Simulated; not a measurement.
# YbTaBa2O6, PBE +U: a self-consistent calculation at fixed positions

Program: an electronic-structure code (development build), plane waves with its own PAW datasets. The cell is a known structure type with other elements put in, at an estimated volume. It was generated, and needn't be a real material.

## Input

Lengths are in Å, energies in eV and positions fractional. Keys for the starting density, mixing and convergence are left out.

```yaml
crystal:
  lattice:
    - [0.0, 4.3103603, 4.3103603]
    - [4.3103603, 0.0, 4.3103603]
    - [4.3103603, 4.3103603, 0.0]
  atoms:
    - { symbol: Yb, position: [0.0, 0.0, 0.0], spin: 1.0 }
    - { symbol: Ta, position: [0.5, 0.5, 0.5] }
    - { symbol: Ba, position: [0.25, 0.25, 0.25] }
    - { symbol: Ba, position: [0.75, 0.75, 0.75] }
    - { symbol: O, position: [0.730839171, 0.269160829, 0.269160829] }
    - { symbol: O, position: [0.269160829, 0.730839171, 0.730839171] }
    - { symbol: O, position: [0.269160829, 0.730839171, 0.269160829] }
    - { symbol: O, position: [0.730839171, 0.269160829, 0.730839171] }
    - { symbol: O, position: [0.269160829, 0.269160829, 0.730839171] }
    - { symbol: O, position: [0.730839171, 0.730839171, 0.269160829] }
kpoints:
  mp_grid: { grid: [4, 4, 4], shift: [0.0, 0.0, 0.0] }
magnetization:
  spin_polarized: true
scf:
  occupations: { method: fermi_dirac, width: 0.0501 }
hamiltonian:
  pseudopotentials: { kind: paw }
  xc: pbe
  hubbard:
    sites: [{ species: Yb, l: f, u_eff: 2.87 }]
    projectors: all-electron-ortho-atomic
basis:
  ecutwfc: 420
```

## Result

- Free energy: -39045.7432 eV per cell, -3904.5743 eV per atom (its zero depends on the PAW datasets)
- Energy extrapolated to zero smearing: -39045.7420 eV per cell
- Valence electrons: 93
- k-points at the start of the run: 36 (the crystal's symmetry wasn't imposed)
- Spin: collinear
- Total spin moment of the cell: about 1.0 μB

Electrons near each atom are the smooth valence density's integral over a sphere (radii in Å: Yb 1.40, Ta 1.40, Ba 1.40, O 0.95). The spheres may overlap, only waves up to 11 Å⁻¹ are summed, and the values aren't ionic charges. The spin moments are the program's own, from other spheres that don't overlap.

| Atom | Electrons | Spin moment, μB |
|---|---|---|
| Yb 1 | 21.98 | 0.89 |
| Ta 2 | 11.90 | 0.00 |
| Ba 3 | 7.33 | 0.00 |
| Ba 4 | 7.33 | 0.00 |
| O 5 | 5.70 | 0.02 |
| O 6 | 5.70 | 0.02 |
| O 7 | 5.70 | 0.02 |
| O 8 | 5.70 | 0.02 |
| O 9 | 5.70 | 0.02 |
| O 10 | 5.70 | 0.02 |

Eigenvalues of the Hubbard occupation matrices (spin up; spin down):

- Yb 1 4f: 1.00 1.00 1.00 1.00 1.00 1.00 1.00; 0.12 1.00 1.00 1.00 1.00 1.00 1.00

Long-wave Fourier components of the smooth valence density, as its integral over the cell times exp(-iG·r), in electrons:

| h k l | d, Å | Re | Im |
|---|---|---|---|
| 0 0 1 | 4.977 | 6.61 | 0.00 |
| 0 1 0 | 4.977 | 6.61 | 0.00 |
| 1 0 0 | 4.977 | 6.61 | 0.00 |
| 1 1 1 | 4.977 | 6.61 | 0.00 |
| 0 1 1 | 4.310 | 27.9 | 0.00 |
| 1 0 1 | 4.310 | 27.9 | 0.00 |
| 1 1 0 | 4.310 | 27.9 | 0.00 |
| 0 1 -1 | 3.048 | 21.3 | 0.00 |
| 1 0 -1 | 3.048 | 21.3 | 0.00 |
| 1 1 2 | 3.048 | 21.3 | 0.00 |
| 1 2 1 | 3.048 | 21.3 | 0.00 |
| 1 -1 0 | 3.048 | 21.3 | 0.00 |
| 2 1 1 | 3.048 | 21.3 | 0.00 |
| 0 1 2 | 2.599 | 10.4 | 0.00 |

This state isn't known to be the ground state.
